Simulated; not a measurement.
# P4Be2, r2SCAN: a self-consistent calculation at fixed positions

Program: an electronic-structure code (development build), plane waves with its own PAW datasets. The cell is a known structure type with other elements put in, at an estimated volume. It was generated, and needn't be a real material.

## Input

Lengths are in Å, energies in eV and positions fractional. Keys for the starting density, mixing and convergence are left out.

```yaml
crystal:
  lattice:
    - [0.0, 2.917146, 0.0]
    - [3.948339, -1.458573, 0.0]
    - [-0.590842, 1.458573, -5.941604]
  atoms:
    - { symbol: P, position: [0.6017, 0.8029, 0.5995] }
    - { symbol: P, position: [0.3983, 0.1971, 0.4005] }
    - { symbol: P, position: [0.1437, 0.2586, 0.9712] }
    - { symbol: P, position: [0.8563, 0.7414, 0.0288] }
    - { symbol: Be, position: [0.8426, 0.3894, 0.7042] }
    - { symbol: Be, position: [0.1574, 0.6106, 0.2958] }
kpoints:
  mp_grid: { grid: [7, 5, 3], shift: [0.0, 0.5, 0.5] }
magnetization:
  spin_polarized: false
scf:
  occupations: { method: fermi_dirac }
  lower_state_search: "off"
hamiltonian:
  pseudopotentials: { kind: paw }
  xc: r2scan
total_charge: 2
basis:
  ecutwfc: 500
```

## Result

- Free energy: -3242.3427 eV per cell, -540.3905 eV per atom (its zero depends on the PAW datasets)
- Energy extrapolated to zero smearing: -3242.3094 eV per cell
- Valence electrons: 22
- k-points at the start of the run: 53
- Spin: not polarised

Electrons near each atom are the smooth valence density's integral over a sphere (radii in Å: P 1.39, Be 1.31). The spheres may overlap, only waves up to 11 Å⁻¹ are summed, and the values aren't ionic charges.

| Atom | Electrons |
|---|---|
| P 1 | 4.37 |
| P 2 | 4.37 |
| P 3 | 4.70 |
| P 4 | 4.70 |
| Be 5 | 2.22 |
| Be 6 | 2.22 |

Long-wave Fourier components of the smooth valence density, as its integral over the cell times exp(-iG·r), in electrons:

| h k l | d, Å | Re | Im |
|---|---|---|---|
| 0 0 1 | 5.942 | 0.51 | 0.00 |
| 0 1 0 | 3.929 | -0.03 | 0.00 |
| 0 1 -1 | 3.438 | -0.40 | 0.00 |
| 0 1 1 | 3.138 | -1.54 | 0.00 |
| 0 0 2 | 2.971 | 3.21 | 0.00 |
| 1 0 1 | 2.645 | 1.91 | 0.00 |
| 1 -1 0 | 2.645 | 1.92 | 0.00 |
| 0 1 -2 | 2.491 | -1.87 | 0.00 |
| 1 0 -1 | 2.288 | 2.27 | 0.00 |
| 1 -1 2 | 2.288 | 2.29 | 0.00 |
| 0 1 2 | 2.264 | 1.89 | 0.00 |
| 1 0 2 | 2.215 | 1.38 | 0.00 |
| 1 -1 -1 | 2.215 | 1.40 | 0.00 |
| 0 0 3 | 1.980 | 0.54 | 0.00 |

This state isn't known to be the ground state.
